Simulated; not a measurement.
# Pb8Pt2, r2SCAN: a self-consistent calculation at fixed positions

Program: an electronic-structure code (development build), plane waves with its own PAW datasets. The cell is disordered. It was generated, and needn't be a real material.

## Input

Lengths are in Å, energies in eV and positions fractional. Keys for the starting density, mixing and convergence are left out.

```yaml
crystal:
  lattice:
    - [6.711902, -1.093729, -0.057604]
    - [-1.399943, 7.846085, -0.797924]
    - [-0.859569, 0.2852, 5.199666]
  atoms:
    - { symbol: Pb, position: [0.706404, 0.361044, 0.675775] }
    - { symbol: Pb, position: [0.261747, 0.594148, 0.257716] }
    - { symbol: Pb, position: [0.575638, 0.989662, 0.291189] }
    - { symbol: Pb, position: [0.243958, 0.397413, 0.747983] }
    - { symbol: Pb, position: [0.307091, 0.231364, 0.258313] }
    - { symbol: Pb, position: [0.677721, 0.538512, 0.174487] }
    - { symbol: Pb, position: [0.080594, 0.708729, 0.75476] }
    - { symbol: Pb, position: [0.879477, 0.080944, 0.89018] }
    - { symbol: Pt, position: [0.63581, 0.709423, 0.682664] }
    - { symbol: Pt, position: [0.047831, 0.86271, 0.255781] }
kpoints:
  mp_grid: { grid: [3, 3, 4], shift: [0.0, 0.5, 0.5] }
magnetization:
  spin_polarized: false
scf:
  occupations: { method: fermi_dirac }
  lower_state_search: "off"
hamiltonian:
  pseudopotentials: { kind: paw }
  xc: r2scan
basis:
  ecutwfc: 500
```

## Result

- Free energy: -120437.7538 eV per cell, -12043.7754 eV per atom (its zero depends on the PAW datasets)
- Energy extrapolated to zero smearing: -120437.6777 eV per cell
- Valence electrons: 148
- k-points at the start of the run: 18
- Spin: not polarised

Electrons near each atom are the smooth valence density's integral over a sphere (radii in Å: Pb 1.40, Pt 1.40). The spheres may overlap, only waves up to 11 Å⁻¹ are summed, and the values aren't ionic charges.

| Atom | Electrons |
|---|---|
| Pb 1 | 12.15 |
| Pb 2 | 12.17 |
| Pb 3 | 11.98 |
| Pb 4 | 12.16 |
| Pb 5 | 12.19 |
| Pb 6 | 12.13 |
| Pb 7 | 12.06 |
| Pb 8 | 12.07 |
| Pt 9 | 16.91 |
| Pt 10 | 16.90 |

Long-wave Fourier components of the smooth valence density, as its integral over the cell times exp(-iG·r), in electrons:

| h k l | d, Å | Re | Im |
|---|---|---|---|
| 0 1 0 | 7.538 | -12.2 | 16.0 |
| 1 0 0 | 6.300 | 0.22 | 2.45 |
| 1 -1 0 | 5.915 | 17.9 | -2.95 |
| 0 0 1 | 5.177 | -1.96 | -4.90 |
| 1 0 -1 | 4.445 | 30.2 | -5.74 |
| 0 1 -1 | 4.439 | 1.12 | 12.4 |
| 1 1 0 | 4.188 | 8.25 | 15.9 |
| 1 -1 -1 | 4.147 | 19.8 | 3.42 |
| 0 1 1 | 4.115 | 6.91 | -21.2 |
| 1 -2 0 | 3.859 | -11.0 | 4.60 |
| 0 2 0 | 3.769 | -3.85 | -1.63 |
| 1 -1 1 | 3.685 | -11.2 | 3.50 |
| 1 0 1 | 3.666 | -7.32 | 5.78 |
| 1 1 -1 | 3.574 | 1.23 | 0.95 |

This state isn't known to be the ground state.
